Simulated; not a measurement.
# NiCr2S4, LDA: a self-consistent calculation at fixed positions

Program: an electronic-structure code (development build), plane waves with its own PAW datasets. The cell is strained, with displaced atoms. It was generated, and needn't be a real material.

## Input

Lengths are in Å, energies in eV and positions fractional. Keys for the starting density, mixing and convergence are left out.

```yaml
crystal:
  lattice:
    - [0.019189, 3.384057, -0.064893]
    - [6.038999, 0.033328, -0.043402]
    - [-2.865442, 1.781608, -5.422565]
  atoms:
    - { symbol: Ni, position: [0.488517, 0.489541, 0.003334] }
    - { symbol: Cr, position: [0.247858, 0.784981, 0.534338] }
    - { symbol: Cr, position: [0.732053, 0.238028, 0.469115] }
    - { symbol: S, position: [0.890017, 0.499563, 0.268548] }
    - { symbol: S, position: [0.118879, 0.514994, 0.720625] }
    - { symbol: S, position: [0.350287, 0.950542, 0.251824] }
    - { symbol: S, position: [0.591281, 0.067534, 0.779394] }
kpoints:
  mp_grid: { grid: [6, 4, 4], shift: [0.5, 0.5, 0.5] }
magnetization:
  spin_polarized: false
scf:
  occupations: { method: fermi_dirac }
hamiltonian:
  pseudopotentials: { kind: paw }
  xc: lda
basis:
  ecutwfc: 420
```

## Result

- Free energy: -15900.4086 eV per cell, -2271.4869 eV per atom (its zero depends on the PAW datasets)
- Energy extrapolated to zero smearing: -15900.2383 eV per cell
- Valence electrons: 70
- k-points at the start of the run: 48
- Spin: not polarised

Electrons near each atom are the smooth valence density's integral over a sphere (radii in Å: Ni 1.38, Cr 1.40, S 1.32). The spheres may overlap, only waves up to 11 Å⁻¹ are summed, and the values aren't ionic charges.

| Atom | Electrons |
|---|---|
| Ni 1 | 17.83 |
| Cr 2 | 13.59 |
| Cr 3 | 13.59 |
| S 4 | 5.47 |
| S 5 | 5.44 |
| S 6 | 5.39 |
| S 7 | 5.36 |

Long-wave Fourier components of the smooth valence density, as the integral over the cell of the density times exp(-iG·r), in electrons:

| h k l | d, Å | Re | Im |
|---|---|---|---|
| 0 0 1 | 5.408 | -7.99 | -0.21 |
| 0 1 0 | 5.347 | -13.2 | -1.40 |
| 0 1 -1 | 5.197 | -15.4 | -1.72 |
| 1 0 1 | 3.264 | -10.3 | -0.81 |
| 1 0 0 | 3.193 | -14.7 | -1.97 |
| 0 1 1 | 3.142 | -17.5 | -0.46 |
| 0 1 -2 | 3.050 | -18.7 | -2.53 |
| 0 2 -1 | 3.018 | 27.5 | -0.20 |
| 1 1 0 | 2.963 | 25.8 | 1.70 |
| 1 -1 1 | 2.938 | 26.9 | 1.64 |
| 0 0 2 | 2.704 | 20.7 | -0.35 |
| 0 2 0 | 2.674 | 3.54 | 3.38 |
| 1 1 1 | 2.655 | -9.20 | 1.82 |
| 1 -1 2 | 2.600 | 3.55 | -1.83 |

This state isn't known to be the ground state. Spin polarisation was switched off, and a magnetic state may lie much lower.
